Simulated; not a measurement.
# Bi2O4Br2Sr2, PBEsol: a self-consistent calculation at fixed positions

Program: an electronic-structure code (development build), plane waves with its own PAW datasets. The cell is a known structure type with other elements put in, at an estimated volume, with no exact symmetry. It was generated, and needn't be a real material.

## Input

Lengths are in Å, energies in eV and positions fractional. Keys for the starting density, mixing and convergence are left out.

```yaml
crystal:
  lattice:
    - [5.80794648, -0.01852295, 0.05222644]
    - [2.92456577, -6.30317327, -0.19550313]
    - [-0.05112559, -0.19513219, -5.72752578]
  atoms:
    - { symbol: Bi, position: [0.086299, 0.830201, 0.757115] }
    - { symbol: Bi, position: [0.915691, 0.164748, 0.23341] }
    - { symbol: O, position: [0.244136, 0.007054, 0.993338] }
    - { symbol: O, position: [0.75215, 0.998983, 0.494284] }
    - { symbol: O, position: [0.756002, 0.005447, 0.005407] }
    - { symbol: O, position: [0.246298, 0.989837, 0.500813] }
    - { symbol: Br, position: [0.740966, 0.520043, 0.752057] }
    - { symbol: Br, position: [0.252441, 0.483552, 0.24663] }
    - { symbol: Sr, position: [0.389386, 0.219699, 0.765233] }
    - { symbol: Sr, position: [0.600519, 0.794669, 0.262151] }
kpoints:
  mp_grid: { grid: [4, 3, 3], shift: [0.5, 0.0, 0.0] }
magnetization:
  spin_polarized: false
scf:
  occupations: { method: gaussian, width: 0.0457 }
  lower_state_search: "off"
hamiltonian:
  pseudopotentials: { kind: paw }
  xc: pbesol
basis:
  ecutwfc: 420
```

## Result

- Free energy: -39193.9792 eV per cell, -3919.3979 eV per atom (its zero depends on the PAW datasets)
- Energy extrapolated to zero smearing: -39193.9792 eV per cell
- Valence electrons: 88
- k-points at the start of the run: 18
- Spin: not polarised

Electrons near each atom are the smooth valence density's integral over a sphere (radii in Å: Bi 1.40, O 0.95, Br 1.40, Sr 1.40). The spheres may overlap, only waves up to 11 Å⁻¹ are summed, and the values aren't ionic charges.

| Atom | Electrons |
|---|---|
| Bi 1 | 12.69 |
| Bi 2 | 12.74 |
| O 3 | 5.63 |
| O 4 | 5.60 |
| O 5 | 5.64 |
| O 6 | 5.61 |
| Br 7 | 6.07 |
| Br 8 | 6.07 |
| Sr 9 | 8.11 |
| Sr 10 | 8.13 |

Long-wave Fourier components of the smooth valence density, as the integral over the cell of the density times exp(-iG·r), in electrons:

| h k l | d, Å | Re | Im |
|---|---|---|---|
| 0 1 0 | 6.283 | 27.6 | 0.11 |
| 0 0 1 | 5.716 | 2.10 | -0.11 |
| 1 1 0 | 5.286 | 8.75 | 0.33 |
| 1 0 0 | 5.257 | 8.62 | -0.48 |
| 0 1 1 | 4.382 | -6.07 | -3.38 |
| 0 1 -1 | 4.089 | 6.99 | -1.42 |
| 1 0 -1 | 3.960 | -8.25 | -0.45 |
| 1 1 1 | 3.906 | -7.13 | 0.50 |
| 1 1 -1 | 3.857 | 9.14 | 0.26 |
| 1 0 1 | 3.784 | 10.9 | -0.35 |
| 1 2 0 | 3.409 | 6.74 | -0.26 |
| 1 -1 0 | 3.385 | 5.26 | 0.42 |
| 0 2 0 | 3.141 | 7.38 | 0.32 |
| 1 -1 -1 | 3.002 | -29.8 | -0.72 |

This state isn't known to be the ground state.
